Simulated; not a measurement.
# Hg2Ag2V2O8, PBEsol: a self-consistent calculation at fixed positions

Program: an electronic-structure code (development build), plane waves with its own PAW datasets. The cell is strained, with displaced atoms. It was generated, and needn't be a real material.

## Input

Lengths are in Å, energies in eV and positions fractional. Keys for the starting density, mixing and convergence are left out.

```yaml
crystal:
  lattice:
    - [-0.000324, 5.561254, 0.013419]
    - [4.976327, -2.780916, -0.015226]
    - [0.579086, -0.017125, -7.118331]
  atoms:
    - { symbol: Hg, position: [0.002747, 0.995701, 0.502464] }
    - { symbol: Hg, position: [0.003996, 0.997434, 0.996962] }
    - { symbol: Ag, position: [0.638577, 0.276915, 0.249127] }
    - { symbol: Ag, position: [0.357801, 0.718666, 0.754909] }
    - { symbol: V, position: [0.68415, 0.370042, 0.750553] }
    - { symbol: V, position: [0.305003, 0.623367, 0.25498] }
    - { symbol: O, position: [0.343487, 0.282807, 0.767497] }
    - { symbol: O, position: [0.053032, 0.722295, 0.229111] }
    - { symbol: O, position: [0.917798, 0.735078, 0.739789] }
    - { symbol: O, position: [0.188227, 0.264479, 0.25903] }
    - { symbol: O, position: [0.495537, 0.751644, 0.451159] }
    - { symbol: O, position: [0.751099, 0.254925, 0.552876] }
    - { symbol: O, position: [0.768946, 0.239486, 0.948023] }
    - { symbol: O, position: [0.536516, 0.76127, 0.054684] }
kpoints:
  mp_grid: { grid: [4, 4, 3], shift: [0.5, 0.5, 0.5] }
magnetization:
  spin_polarized: false
scf:
  occupations: { method: fermi_dirac }
  lower_state_search: "off"
hamiltonian:
  pseudopotentials: { kind: paw }
  xc: pbesol
basis:
  ecutwfc: 420
```

## Result

- Free energy: -52634.7271 eV per cell, -3759.6234 eV per atom (its zero depends on the PAW datasets)
- Energy extrapolated to zero smearing: -52634.7263 eV per cell
- Valence electrons: 152
- k-points at the start of the run: 24
- Spin: not polarised

Electrons near each atom are the smooth valence density's integral over a sphere (radii in Å: Hg 1.40, Ag 1.40, V 1.40, O 0.95). The spheres may overlap, only waves up to 11 Å⁻¹ are summed, and the values aren't ionic charges.

| Atom | Electrons |
|---|---|
| Hg 1 | 18.55 |
| Hg 2 | 18.45 |
| Ag 3 | 17.88 |
| Ag 4 | 17.88 |
| V 5 | 14.47 |
| V 6 | 14.09 |
| O 7 | 5.65 |
| O 8 | 5.62 |
| O 9 | 5.65 |
| O 10 | 5.63 |
| O 11 | 5.62 |
| O 12 | 5.63 |
| O 13 | 5.64 |
| O 14 | 5.59 |

Long-wave Fourier components of the smooth valence density, as its integral over the cell times exp(-iG·r), in electrons:

| h k l | d, Å | Re | Im |
|---|---|---|---|
| 0 0 1 | 7.117 | 0.94 | 0.68 |
| 0 1 0 | 4.959 | 9.83 | 0.35 |
| 1 0 0 | 4.851 | 3.34 | 2.07 |
| 1 -1 0 | 4.850 | 2.83 | 0.95 |
| 0 1 1 | 4.237 | -8.50 | 0.12 |
| 1 -1 -1 | 4.094 | -1.76 | -1.76 |
| 1 0 1 | 4.078 | -2.15 | -0.96 |
| 1 0 -1 | 3.943 | 2.94 | 2.00 |
| 1 -1 1 | 3.927 | 2.94 | 2.33 |
| 0 1 -1 | 3.920 | 9.54 | -0.15 |
| 0 0 2 | 3.559 | -21.8 | 0.83 |
| 0 1 2 | 3.012 | 46.0 | 0.60 |
| 1 -1 -2 | 2.932 | 35.7 | 13.0 |
| 1 0 2 | 2.920 | 35.7 | 12.2 |

This state isn't known to be the ground state.
